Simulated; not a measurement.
# IrTi2S4, r2SCAN: a self-consistent calculation at fixed positions

Program: an electronic-structure code (development build), plane waves with its own PAW datasets. The cell is a known structure type with other elements put in, then strained and with its atoms displaced. It was generated, and needn't be a real material.

## Input

Lengths are in Å, energies in eV and positions fractional. Keys for the starting density, mixing and convergence are left out.

```yaml
crystal:
  lattice:
    - [-0.029252, 3.5368, 0.048023]
    - [5.948076, -0.050666, -0.195772]
    - [-2.781781, 1.710173, -5.887821]
  atoms:
    - { symbol: Ir, position: [0.9254, 0.938828, 0.982128], spin: 1.0 }
    - { symbol: Ti, position: [0.133623, 0.752916, 0.519299], spin: -1.0 }
    - { symbol: Ti, position: [0.707452, 0.187409, 0.492164], spin: 1.0 }
    - { symbol: S, position: [0.361337, 0.96227, 0.269899] }
    - { symbol: S, position: [0.572875, 0.077888, 0.790902] }
    - { symbol: S, position: [0.904669, 0.4094, 0.214827] }
    - { symbol: S, position: [0.051151, 0.525856, 0.795461] }
kpoints:
  mp_grid: { grid: [5, 4, 3], shift: [0.5, 0.5, 0.5] }
magnetization:
  spin_polarized: true
  magnetic_field: 18.31
scf:
  occupations: { method: fermi_dirac, width: 0.0297 }
hamiltonian:
  pseudopotentials: { kind: paw }
  xc: r2scan
basis:
  ecutwfc: 500
```

## Result

- Free energy: -20586.2856 eV per cell, -2940.8979 eV per atom (its zero depends on the PAW datasets)
- Energy extrapolated to zero smearing: -20586.2821 eV per cell
- Valence electrons: 65
- k-points at the start of the run: 30
- Spin: collinear
- Total spin moment of the cell: about 1.1 μB

Electrons near each atom are the smooth valence density's integral over a sphere (radii in Å: Ir 1.40, Ti 1.40, S 1.32). The spheres may overlap, only waves up to 11 Å⁻¹ are summed, and the values aren't ionic charges. The spin moments are the program's own, from other spheres that don't overlap.

| Atom | Electrons | Spin moment, μB |
|---|---|---|
| Ir 1 | 16.09 | 0.09 |
| Ti 2 | 10.72 | 0.43 |
| Ti 3 | 11.08 | 0.24 |
| S 4 | 5.68 | -0.01 |
| S 5 | 5.52 | 0.01 |
| S 6 | 5.25 | -0.01 |
| S 7 | 5.39 | -0.01 |

Long-wave Fourier components of the smooth valence density, as its integral over the cell times exp(-iG·r), in electrons:

| h k l | d, Å | Re | Im |
|---|---|---|---|
| 0 0 1 | 5.998 | -2.76 | 2.17 |
| 0 1 0 | 5.469 | 17.2 | 3.22 |
| 0 1 -1 | 5.185 | 9.47 | 3.32 |
| 0 1 1 | 3.425 | 3.89 | 3.30 |
| 1 0 0 | 3.416 | 13.9 | 6.57 |
| 1 0 1 | 3.367 | 6.97 | 5.41 |
| 0 1 -2 | 3.218 | 11.2 | 1.84 |
| 1 -1 1 | 3.058 | 19.5 | 5.69 |
| 1 1 0 | 3.017 | 11.7 | 15.4 |
| 0 0 2 | 2.999 | 14.4 | 3.50 |
| 0 2 -1 | 2.969 | 14.9 | 10.6 |
| 1 -1 0 | 2.790 | -11.2 | -4.16 |
| 0 2 0 | 2.734 | 1.42 | 2.30 |
| 1 1 1 | 2.708 | -12.8 | -1.36 |

This state isn't known to be the ground state.
